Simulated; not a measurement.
# O4I2Bi2Li2, a composed functional: a self-consistent calculation at fixed positions

Program: an electronic-structure code (development build), plane waves with its own PAW datasets. The cell is a known structure type with other elements put in, at an estimated volume, with no exact symmetry. It was generated, and needn't be a real material.

## Input

Lengths are in Å, energies in eV and positions fractional. Keys for the starting density, mixing and convergence are left out.

```yaml
crystal:
  lattice:
    - [5.56087435, -0.00665896, 0.18463301]
    - [2.78815549, -6.52653184, 0.16328601]
    - [-0.17767322, 0.05892391, -5.44668912]
  atoms:
    - { symbol: O, position: [0.234781, 0.995345, 0.970464] }
    - { symbol: O, position: [0.767899, 0.980899, 0.483453] }
    - { symbol: O, position: [0.765117, 0.99034, 0.968767] }
    - { symbol: O, position: [0.202649, 0.013717, 0.525062] }
    - { symbol: I, position: [0.701823, 0.540423, 0.70247] }
    - { symbol: I, position: [0.241488, 0.496587, 0.241379] }
    - { symbol: Bi, position: [0.067791, 0.870247, 0.744263] }
    - { symbol: Bi, position: [0.918427, 0.189618, 0.26089] }
    - { symbol: Li, position: [0.404902, 0.203557, 0.739786] }
    - { symbol: Li, position: [0.590581, 0.757754, 0.261018] }
kpoints:
  mp_grid: { grid: [4, 3, 4], shift: [0.5, 0.0, 0.5] }
magnetization:
  spin_polarized: false
scf:
  occupations: { method: fermi_dirac, width: 0.016 }
  lower_state_search: "off"
hamiltonian:
  pseudopotentials: { kind: paw }
  xc:
    exchange: { pbe: { weight: 1.0, kappa: 1.171, mu: 0.1569 } }
    correlation: pbesol
basis:
  ecutwfc: 420
```

## Result

- Free energy: -42214.6365 eV per cell, -4221.4636 eV per atom (its zero depends on the PAW datasets)
- Energy extrapolated to zero smearing: -42214.6336 eV per cell
- Valence electrons: 94
- k-points at the start of the run: 24
- Spin: not polarised

Electrons near each atom are the smooth valence density's integral over a sphere (radii in Å: O 0.95, I 1.40, Bi 1.40, Li 1.40). The spheres may overlap, only waves up to 11 Å⁻¹ are summed, and the values aren't ionic charges.

| Atom | Electrons |
|---|---|
| O 1 | 5.68 |
| O 2 | 5.58 |
| O 3 | 5.58 |
| O 4 | 5.73 |
| I 5 | 15.11 |
| I 6 | 15.12 |
| Bi 7 | 13.46 |
| Bi 8 | 12.69 |
| Li 9 | 2.42 |
| Li 10 | 2.37 |

Long-wave Fourier components of the smooth valence density, as its integral over the cell times exp(-iG·r), in electrons:

| h k l | d, Å | Re | Im |
|---|---|---|---|
| 0 1 0 | 6.522 | 7.61 | 1.73 |
| 0 0 1 | 5.437 | -5.05 | 1.76 |
| 1 1 0 | 5.111 | 17.9 | -3.11 |
| 1 0 0 | 5.106 | 16.4 | 0.49 |
| 0 1 -1 | 4.221 | 18.6 | -7.35 |
| 0 1 1 | 4.133 | -13.7 | 6.61 |
| 1 1 -1 | 3.859 | -13.4 | 1.68 |
| 1 0 -1 | 3.822 | 10.3 | -1.08 |
| 1 0 1 | 3.629 | -11.2 | -7.60 |
| 1 1 1 | 3.602 | 10.8 | 6.93 |
| 1 2 0 | 3.425 | 6.53 | 0.20 |
| 1 -1 0 | 3.421 | 12.6 | 2.07 |
| 0 2 0 | 3.261 | 28.9 | -1.79 |
| 1 2 -1 | 2.976 | 35.6 | -8.75 |

This state isn't known to be the ground state.
